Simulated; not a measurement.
# Li9Nb4, PBE: a self-consistent calculation at fixed positions

Program: an electronic-structure code (development build), plane waves with its own PAW datasets. The cell is a known structure type with other elements put in, then strained and with its atoms displaced. It was generated, and needn't be a real material.

## Input

Lengths are in Å, energies in eV and positions fractional. Keys for the starting density, mixing and convergence are left out.

```yaml
crystal:
  lattice:
    - [-0.135638, 4.537637, -0.073731]
    - [-8.184946, -2.114514, 5.664227]
    - [1.611808, -0.134456, 5.469189]
  atoms:
    - { symbol: Li, position: [0.713302, 0.537581, 0.832275] }
    - { symbol: Li, position: [0.245073, 0.463596, 0.154958] }
    - { symbol: Nb, position: [0.858909, 0.702044, 0.197819] }
    - { symbol: Nb, position: [0.138446, 0.282935, 0.758079] }
    - { symbol: Li, position: [0.918515, 0.833404, 0.647246] }
    - { symbol: Li, position: [0.087397, 0.152689, 0.403728] }
    - { symbol: Li, position: [0.524403, 0.092363, 0.686738] }
    - { symbol: Li, position: [0.389127, 0.869078, 0.350371] }
    - { symbol: Nb, position: [0.634352, 0.227267, 0.08506] }
    - { symbol: Nb, position: [0.368701, 0.755053, 0.930206] }
    - { symbol: Li, position: [0.696837, 0.386706, 0.478324] }
    - { symbol: Li, position: [0.325329, 0.613998, 0.500909] }
    - { symbol: Li, position: [0.964766, 0.984097, 0.001744] }
kpoints:
  mp_grid: { grid: [4, 2, 4], shift: [0.0, 0.0, 0.5] }
magnetization:
  spin_polarized: false
scf:
  occupations: { method: fermi_dirac }
  lower_state_search: "off"
hamiltonian:
  pseudopotentials: { kind: paw }
  xc: pbe
basis:
  ecutwfc: 420
```

## Result

- Free energy: -20043.5613 eV per cell, -1541.8124 eV per atom (its zero depends on the PAW datasets)
- Energy extrapolated to zero smearing: -20043.3412 eV per cell
- Valence electrons: 79
- k-points at the start of the run: 16
- Spin: not polarised

Electrons near each atom are the smooth valence density's integral over a sphere (radii in Å: Li 1.40, Nb 1.40). The spheres may overlap, only waves up to 11 Å⁻¹ are summed, and the values aren't ionic charges.

| Atom | Electrons |
|---|---|
| Li 1 | 2.66 |
| Li 2 | 2.67 |
| Nb 3 | 11.28 |
| Nb 4 | 11.14 |
| Li 5 | 2.76 |
| Li 6 | 2.74 |
| Li 7 | 2.69 |
| Li 8 | 2.69 |
| Nb 9 | 11.09 |
| Nb 10 | 11.28 |
| Li 11 | 2.76 |
| Li 12 | 2.77 |
| Li 13 | 2.72 |

Long-wave Fourier components of the smooth valence density, as its integral over the cell times exp(-iG·r), in electrons:

| h k l | d, Å | Re | Im |
|---|---|---|---|
| 0 1 0 | 9.499 | -3.63 | 0.79 |
| 0 1 1 | 5.492 | 9.17 | 4.37 |
| 0 0 1 | 5.419 | 16.8 | 0.30 |
| 0 2 0 | 4.749 | -30.3 | -3.31 |
| 1 0 0 | 4.455 | -0.64 | -0.41 |
| 1 -1 0 | 4.359 | -1.82 | 0.20 |
| 0 2 1 | 4.287 | -21.2 | -2.79 |
| 0 1 -1 | 4.184 | -7.27 | 1.93 |
| 1 1 0 | 3.771 | 0.02 | -0.68 |
| 1 -1 -1 | 3.632 | 5.56 | -2.74 |
| 1 -2 0 | 3.603 | -4.88 | -0.32 |
| 1 0 1 | 3.464 | 6.28 | 2.72 |
| 1 0 -1 | 3.419 | -15.5 | 2.34 |
| 1 -2 -1 | 3.367 | 11.0 | -1.30 |

This state isn't known to be the ground state.
